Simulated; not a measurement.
# Zn, a composed functional: a self-consistent calculation at fixed positions

Program: an electronic-structure code (development build), plane waves with its own PAW datasets. The system is an isolated atom, molecule or cluster in a periodic box.

## Input

Lengths are in Å, energies in eV and positions fractional. Keys for the starting density, mixing and convergence are left out.

```yaml
crystal:
  lattice:
    - [9.219803, 0.0, 0.0]
    - [0.0, 11.398356, 0.0]
    - [0.0, 0.0, 10.621778]
  atoms:
    - { symbol: Zn, position: [0.576367, 0.227736, 0.30171] }
kpoints:
  mp_grid: { grid: [1, 1, 1], shift: [0.0, 0.0, 0.0] }
magnetization:
  spin_polarized: false
scf:
  occupations: { method: fermi_dirac }
  lower_state_search: "off"
hamiltonian:
  pseudopotentials: { kind: paw }
  xc: { exchange: r2scan, correlation: pbe }
basis:
  ecutwfc: 500
```

## Result

- Free energy: -3323.2853 eV per cell, -3323.2853 eV per atom (its zero depends on the PAW datasets)
- Energy extrapolated to zero smearing: -3323.2853 eV per cell
- Valence electrons: 12
- k-points at the start of the run: 1
- Spin: not polarised

Electrons near each atom are the smooth valence density's integral over a sphere (radii in Å: Zn 1.40). The spheres may overlap, only waves up to 11 Å⁻¹ are summed, and the values aren't ionic charges.

| Atom | Electrons |
|---|---|
| Zn 1 | 10.82 |

Long-wave Fourier components of the smooth valence density, as its integral over the cell times exp(-iG·r), in electrons:

| h k l | d, Å | Re | Im |
|---|---|---|---|
| 0 1 0 | 11.398 | 1.62 | -11.5 |
| 0 0 1 | 10.622 | -3.69 | -11.0 |
| 1 0 0 | 9.220 | -10.1 | 5.28 |
| 0 1 1 | 7.771 | -11.0 | 2.07 |
| 0 1 -1 | 7.771 | 10.0 | 5.03 |
| 1 1 0 | 7.168 | 3.70 | 10.5 |
| 1 -1 0 | 7.168 | -6.45 | -9.04 |
| 1 0 1 | 6.963 | 7.97 | 7.67 |
| 1 0 -1 | 6.963 | -1.71 | -10.9 |
| 1 1 1 | 5.942 | 8.46 | -6.63 |
| 1 1 -1 | 5.942 | -10.8 | 0.16 |
| 1 -1 1 | 5.942 | -6.30 | 8.72 |
| 1 -1 -1 | 5.942 | 10.3 | -3.13 |
| 0 2 0 | 5.699 | -10.2 | -2.95 |

This state isn't known to be the ground state.
